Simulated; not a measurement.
# O10Sr2CsTa3, r2SCAN: a self-consistent calculation at fixed positions

Program: an electronic-structure code (development build), plane waves with its own PAW datasets. The cell is disordered. It was generated, and needn't be a real material.

## Input

Lengths are in Å, energies in eV and positions fractional. Keys for the starting density, mixing and convergence are left out.

```yaml
crystal:
  lattice:
    - [6.925312, 0.253752, 0.914428]
    - [0.098531, 7.278309, 0.618502]
    - [1.455765, 0.111405, 5.323123]
  atoms:
    - { symbol: O, position: [0.516052, 0.221147, 0.289263] }
    - { symbol: O, position: [0.111731, 0.171487, 0.79141] }
    - { symbol: O, position: [0.876749, 0.636906, 0.05265] }
    - { symbol: O, position: [0.530418, 0.864377, 0.16022] }
    - { symbol: Sr, position: [0.394939, 0.927124, 0.6379] }
    - { symbol: Sr, position: [0.210046, 0.503249, 0.750968] }
    - { symbol: O, position: [0.310467, 0.426876, 0.281971] }
    - { symbol: O, position: [0.74495, 0.250826, 0.018954] }
    - { symbol: Cs, position: [0.763308, 0.482812, 0.573917] }
    - { symbol: Ta, position: [0.876116, 0.954554, 0.094517] }
    - { symbol: Ta, position: [0.206795, 0.737338, 0.231763] }
    - { symbol: O, position: [0.929121, 0.261494, 0.150471] }
    - { symbol: O, position: [0.719379, 0.754558, 0.91624] }
    - { symbol: O, position: [0.665361, 0.471148, 0.123475] }
    - { symbol: O, position: [0.661139, 0.979931, 0.839605] }
    - { symbol: Ta, position: [0.25432, 0.148007, 0.144023] }
kpoints:
  mp_grid: { grid: [3, 3, 4], shift: [0.5, 0.5, 0.0] }
magnetization:
  spin_polarized: false
scf:
  occupations: { method: gaussian, width: 0.0126 }
  lower_state_search: "off"
hamiltonian:
  pseudopotentials: { kind: paw }
  xc: r2scan
basis:
  ecutwfc: 500
```

## Result

- Free energy: -48284.9708 eV per cell, -3017.8107 eV per atom (its zero depends on the PAW datasets)
- Energy extrapolated to zero smearing: -48284.9707 eV per cell
- Valence electrons: 128
- k-points at the start of the run: 19
- Spin: not polarised

Electrons near each atom are the smooth valence density's integral over a sphere (radii in Å: O 0.95, Sr 1.40, Cs 1.40, Ta 1.40). The spheres may overlap, only waves up to 11 Å⁻¹ are summed, and the values aren't ionic charges.

| Atom | Electrons |
|---|---|
| O 1 | 5.45 |
| O 2 | 5.54 |
| O 3 | 5.52 |
| O 4 | 5.54 |
| Sr 5 | 8.17 |
| Sr 6 | 8.10 |
| O 7 | 5.53 |
| O 8 | 5.42 |
| Cs 9 | 6.76 |
| Ta 10 | 10.72 |
| Ta 11 | 10.93 |
| O 12 | 5.54 |
| O 13 | 5.48 |
| O 14 | 5.36 |
| O 15 | 5.50 |
| Ta 16 | 10.73 |

Long-wave Fourier components of the smooth valence density, as the integral over the cell of the density times exp(-iG·r), in electrons:

| h k l | d, Å | Re | Im |
|---|---|---|---|
| 0 1 0 | 7.263 | 7.09 | -2.12 |
| 1 0 0 | 6.440 | -0.11 | 0.02 |
| 0 0 1 | 5.067 | 32.1 | -20.8 |
| 1 0 1 | 5.032 | 5.69 | 17.9 |
| 1 1 0 | 4.871 | -7.80 | -2.15 |
| 1 -1 0 | 4.768 | -1.35 | 1.43 |
| 1 1 1 | 4.356 | 3.84 | -10.9 |
| 0 1 1 | 4.340 | 5.76 | -0.07 |
| 0 1 -1 | 3.992 | 13.2 | -0.68 |
| 1 -1 1 | 3.947 | -0.29 | 4.26 |
| 0 2 0 | 3.631 | -0.83 | 2.92 |
| 1 0 -1 | 3.397 | 12.7 | 13.8 |
| 2 0 1 | 3.366 | 0.85 | -2.85 |
| 2 0 0 | 3.220 | -23.3 | 0.56 |

This state isn't known to be the ground state.
